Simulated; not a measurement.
# H4Mg2, r2SCAN: a self-consistent calculation at fixed positions

Program: an electronic-structure code (development build), plane waves with its own PAW datasets. The cell is disordered. It was generated, and needn't be a real material.

## Input

Lengths are in Å, energies in eV and positions fractional. Keys for the starting density, mixing and convergence are left out.

```yaml
crystal:
  lattice:
    - [3.922578, 0.223188, -0.052734]
    - [0.028592, 3.948114, -0.249775]
    - [-0.412019, -0.002661, 4.56801]
  atoms:
    - { symbol: H, position: [0.614846, 0.227827, 0.411192] }
    - { symbol: H, position: [0.286701, 0.102597, 0.481938] }
    - { symbol: H, position: [0.500053, 0.882955, 0.306495] }
    - { symbol: H, position: [0.161462, 0.592116, 0.880479] }
    - { symbol: Mg, position: [0.676359, 0.040462, 0.878018] }
    - { symbol: Mg, position: [0.02418, 0.608107, 0.38191] }
kpoints:
  mp_grid: { grid: [5, 5, 4], shift: [0.0, 0.5, 0.0] }
magnetization:
  spin_polarized: false
scf:
  occupations: { method: gaussian, width: 0.1854 }
  lower_state_search: "off"
hamiltonian:
  pseudopotentials: { kind: paw }
  xc: r2scan
basis:
  ecutwfc: 500
```

## Result

- Free energy: -3913.2753 eV per cell, -652.2126 eV per atom (its zero depends on the PAW datasets)
- Energy extrapolated to zero smearing: -3913.2642 eV per cell
- Valence electrons: 24
- k-points at the start of the run: 51
- Spin: not polarised

Electrons near each atom are the smooth valence density's integral over a sphere (radii in Å: H 0.66, Mg 1.40). The spheres may overlap, only waves up to 11 Å⁻¹ are summed, and the values aren't ionic charges.

| Atom | Electrons |
|---|---|
| H 1 | 0.57 |
| H 2 | 0.60 |
| H 3 | 0.59 |
| H 4 | 0.57 |
| Mg 5 | 8.62 |
| Mg 6 | 8.72 |

Long-wave Fourier components of the smooth valence density, as its integral over the cell times exp(-iG·r), in electrons:

| h k l | d, Å | Re | Im |
|---|---|---|---|
| 0 0 1 | 4.554 | -1.46 | -0.70 |
| 0 1 0 | 3.941 | 2.09 | 2.69 |
| 1 0 0 | 3.902 | 3.09 | 4.86 |
| 1 0 -1 | 3.120 | -1.98 | 10.9 |
| 0 1 -1 | 3.069 | 3.67 | -10.8 |
| 0 1 1 | 2.898 | 11.7 | 4.04 |
| 1 1 0 | 2.858 | -6.57 | 12.1 |
| 1 0 1 | 2.828 | -10.4 | -0.46 |
| 1 -1 0 | 2.695 | -11.5 | 1.38 |
| 1 1 -1 | 2.556 | 4.31 | -0.60 |
| 1 -1 -1 | 2.349 | 6.25 | 5.65 |
| 1 1 1 | 2.305 | 0.64 | 3.74 |
| 1 -1 1 | 2.290 | -4.41 | 7.50 |
| 0 0 2 | 2.277 | 1.12 | 13.7 |

This state isn't known to be the ground state.
